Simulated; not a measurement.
# Ru2F4, HSE06: a self-consistent calculation at fixed positions

Program: an electronic-structure code (development build), plane waves with its own PAW datasets. The cell is a known structure type with other elements put in, at an estimated volume. It was generated, and needn't be a real material.

## Input

Lengths are in Å, energies in eV and positions fractional. Keys for the starting density, mixing and convergence are left out.

```yaml
crystal:
  lattice:
    - [4.543337, 0.0, 0.0]
    - [0.0, 4.543337, 0.0]
    - [0.0, 0.0, 2.999408]
  atoms:
    - { symbol: Ru, position: [0.0, 0.0, 0.0], spin: 2.0 }
    - { symbol: Ru, position: [0.5, 0.5, 0.5], spin: 2.0 }
    - { symbol: F, position: [0.303, 0.303, 0.0], spin: 0.0 }
    - { symbol: F, position: [0.197, 0.803, 0.5], spin: 0.0 }
    - { symbol: F, position: [0.697, 0.697, 0.0], spin: 0.0 }
    - { symbol: F, position: [0.803, 0.197, 0.5], spin: 0.0 }
kpoints:
  mp_grid: { grid: [2, 2, 4], shift: [0, 0, 0] }
magnetization:
  spin_polarized: true
scf:
  occupations: { method: fermi_dirac, width: 0.0107 }
hamiltonian:
  pseudopotentials: { kind: paw }
  xc: hse06
basis:
  ecutwfc: 420
```

## Result

The hybrid ran on the mesh above. Its free energy and density were then corrected to a 4×4×6 mesh, by adding the change that a PBE run showed between the two meshes.

- Free energy: -14988.3240 eV per cell, -2498.0540 eV per atom (its zero depends on the PAW datasets)
- Valence electrons: 60
- k-points at the start of the run: 9
- Spin: collinear, with every site's spin moment under 0.01 μB

Electrons near each atom are the smooth valence density's integral over a sphere (radii in Å: Ru 1.40, F 0.96). The spheres may overlap, only waves up to 11 Å⁻¹ are summed, and the values aren't ionic charges.

| Atom | Electrons |
|---|---|
| Ru 1 | 15.98 |
| Ru 2 | 15.98 |
| F 3 | 6.91 |
| F 4 | 6.91 |
| F 5 | 6.91 |
| F 6 | 6.91 |

Long-wave Fourier components of the smooth valence density, as its integral over the cell times exp(-iG·r), in electrons:

| h k l | d, Å | Re | Im |
|---|---|---|---|
| 1 1 0 | 3.213 | 22.8 | 0.00 |
| 1 -1 0 | 3.213 | 22.8 | 0.00 |
| 0 1 1 | 2.503 | 9.85 | 0.00 |
| 0 1 -1 | 2.503 | 9.85 | 0.00 |
| 1 0 1 | 2.503 | 9.85 | 0.00 |
| 1 0 -1 | 2.503 | 9.85 | 0.00 |
| 0 2 0 | 2.272 | 0.16 | 0.00 |
| 2 0 0 | 2.272 | 0.16 | 0.00 |
| 1 1 1 | 2.192 | -15.5 | 0.00 |
| 1 1 -1 | 2.192 | -15.5 | 0.00 |
| 1 -1 1 | 2.192 | 15.5 | 0.00 |
| 1 -1 -1 | 2.192 | 15.5 | 0.00 |
| 1 2 0 | 2.032 | 9.46 | 0.00 |
| 1 -2 0 | 2.032 | -9.46 | 0.00 |

This state isn't known to be the ground state.
